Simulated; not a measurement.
# Ti2VGd2, a composed functional: a self-consistent calculation at fixed positions

Program: an electronic-structure code (development build), plane waves with its own PAW datasets. The cell is a known structure type with other elements put in, at an estimated volume. It was generated, and needn't be a real material.

## Input

Lengths are in Å, energies in eV and positions fractional. Keys for the starting density, mixing and convergence are left out.

```yaml
crystal:
  lattice:
    - [-2.073054, 2.781863, 4.314314]
    - [4.146109, 0.0, 0.0]
    - [2.073054, 2.781863, -4.314314]
  atoms:
    - { symbol: Ti, position: [0.7242, 0.5, 0.7242], spin: 1.0 }
    - { symbol: Ti, position: [0.2758, 0.5, 0.2758], spin: 1.0 }
    - { symbol: V, position: [0.0, 0.0, 0.0], spin: 2.0 }
    - { symbol: Gd, position: [0.29613, 0.79613, 0.70387], spin: 7.0 }
    - { symbol: Gd, position: [0.70387, 0.20387, 0.29613], spin: 7.0 }
kpoints:
  mp_grid: { grid: [2, 3, 2], shift: [0, 0, 0] }
magnetization:
  spin_polarized: true
scf:
  occupations: { method: fermi_dirac }
hamiltonian:
  pseudopotentials: { kind: paw }
  xc:
    exchange: hjs_pbesol
    correlation: pbesol
    exx: { coeff: 0.26, omega: 0.295 }
basis:
  ecutwfc: 420
```

## Result

The hybrid ran on the mesh above. Its free energy and density were then corrected to a 4×5×4 mesh, by adding the change that a PBEsol run showed between the two meshes.

- Free energy: -26369.9713 eV per cell, -5273.9943 eV per atom (its zero depends on the PAW datasets)
- Valence electrons: 73
- k-points at the start of the run: 6
- Spin: collinear
- Total spin moment of the cell: about 15.3 μB

Electrons near each atom are the smooth valence density's integral over a sphere (radii in Å: Ti 1.40, V 1.40, Gd 1.40). The spheres may overlap, only waves up to 11 Å⁻¹ are summed, and the values aren't ionic charges. The spin moments are the program's own, from other spheres that don't overlap.

| Atom | Electrons | Spin moment, μB |
|---|---|---|
| Ti 1 | 11.20 | 1.04 |
| Ti 2 | 11.20 | 1.04 |
| V 3 | 12.25 | -2.21 |
| Gd 4 | 15.92 | 7.36 |
| Gd 5 | 15.92 | 7.36 |

Long-wave Fourier components of the smooth valence density, as its integral over the cell times exp(-iG·r), in electrons:

| h k l | d, Å | Re | Im |
|---|---|---|---|
| 0 0 1 | 4.676 | -0.36 | 0.00 |
| 1 0 0 | 4.676 | -0.36 | 0.00 |
| 1 0 -1 | 4.314 | 6.40 | 0.00 |
| 0 1 0 | 3.737 | -0.32 | 0.00 |
| 1 -1 -1 | 3.737 | -0.32 | 0.00 |
| 0 1 1 | 3.325 | -11.2 | 0.00 |
| 1 -1 0 | 3.325 | -11.2 | 0.00 |
| 1 0 1 | 2.782 | 14.4 | 0.00 |
| 0 1 -1 | 2.633 | 24.9 | 0.00 |
| 1 1 0 | 2.633 | 24.9 | 0.00 |
| 1 -1 -2 | 2.633 | 24.9 | 0.00 |
| 2 -1 -1 | 2.633 | 24.9 | 0.00 |
| 1 0 -2 | 2.555 | 18.7 | 0.00 |
| 2 0 -1 | 2.555 | 18.7 | 0.00 |

This state isn't known to be the ground state.
